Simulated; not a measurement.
# Sc7Sb7, PBE: a self-consistent calculation at fixed positions

Program: an electronic-structure code (development build), plane waves with its own PAW datasets. The cell is a slab in vacuum. It was generated, and needn't be a real material.

## Input

Lengths are in Å, energies in eV and positions fractional. Keys for the starting density, mixing and convergence are left out.

```yaml
crystal:
  lattice:
    - [4.086621, 0.0, 0.0]
    - [2.173486, -3.490393, 0.0]
    - [0.0, 0.0, 35.607713]
  atoms:
    - { symbol: Sc, position: [0.609704, 0.593541, 0.029219] }
    - { symbol: Sc, position: [0.934062, 0.861897, 0.113784] }
    - { symbol: Sc, position: [0.235712, 0.277119, 0.202056] }
    - { symbol: Sc, position: [0.597392, 0.61872, 0.288596] }
    - { symbol: Sc, position: [0.914975, 0.894394, 0.386842] }
    - { symbol: Sc, position: [0.274604, 0.198081, 0.480664] }
    - { symbol: Sc, position: [0.594647, 0.614384, 0.567376] }
    - { symbol: Sb, position: [0.197438, 0.286816, 0.067489] }
    - { symbol: Sb, position: [0.568836, 0.625793, 0.15647] }
    - { symbol: Sb, position: [0.952455, 0.935677, 0.248424] }
    - { symbol: Sb, position: [0.307757, 0.231212, 0.344966] }
    - { symbol: Sb, position: [0.62085, 0.632068, 0.429024] }
    - { symbol: Sb, position: [0.953049, 0.96091, 0.525197] }
    - { symbol: Sb, position: [0.301421, 0.214213, 0.618909] }
kpoints:
  mp_grid: { grid: [5, 5, 1], shift: [0.0, 0.0, 0.0] }
magnetization:
  spin_polarized: false
scf:
  occupations: { method: cold, width: 0.0635 }
  lower_state_search: "off"
hamiltonian:
  pseudopotentials: { kind: paw }
  xc: pbe
basis:
  ecutwfc: 420
```

## Result

- Free energy: -60348.3797 eV per cell, -4310.5986 eV per atom (its zero depends on the PAW datasets)
- Energy extrapolated to zero smearing: -60348.3773 eV per cell
- Valence electrons: 182
- k-points at the start of the run: 13
- Spin: not polarised

Electrons near each atom are the smooth valence density's integral over a sphere (radii in Å: Sc 1.40, Sb 1.40). The spheres may overlap, only waves up to 11 Å⁻¹ are summed, and the values aren't ionic charges.

| Atom | Electrons |
|---|---|
| Sc 1 | 9.61 |
| Sc 2 | 9.75 |
| Sc 3 | 9.62 |
| Sc 4 | 9.59 |
| Sc 5 | 9.84 |
| Sc 6 | 9.65 |
| Sc 7 | 9.64 |
| Sb 8 | 13.53 |
| Sb 9 | 13.45 |
| Sb 10 | 13.47 |
| Sb 11 | 13.36 |
| Sb 12 | 13.43 |
| Sb 13 | 13.48 |
| Sb 14 | 13.01 |

Long-wave Fourier components of the smooth valence density, as the integral over the cell of the density times exp(-iG·r), in electrons:

| h k l | d, Å | Re | Im |
|---|---|---|---|
| 0 0 1 | 35.608 | -35.0 | -74.0 |
| 0 0 2 | 17.804 | 20.6 | -29.5 |
| 0 0 3 | 11.869 | -8.82 | -4.04 |
| 0 0 4 | 8.902 | -8.19 | -20.6 |
| 0 0 5 | 7.122 | 7.69 | -8.07 |
| 0 0 6 | 5.935 | -10.2 | -7.98 |
| 0 0 7 | 5.087 | -5.97 | -5.11 |
| 0 0 8 | 4.451 | 6.78 | -10.5 |
| 0 0 9 | 3.956 | -13.8 | -3.05 |
| 1 1 0 | 3.584 | -14.6 | -13.3 |
| 1 1 1 | 3.566 | 0.15 | -1.47 |
| 1 1 -1 | 3.566 | 3.22 | -1.26 |
| 0 0 10 | 3.561 | -13.5 | -10.7 |
| 1 1 2 | 3.513 | -8.08 | -6.49 |

This state isn't known to be the ground state.
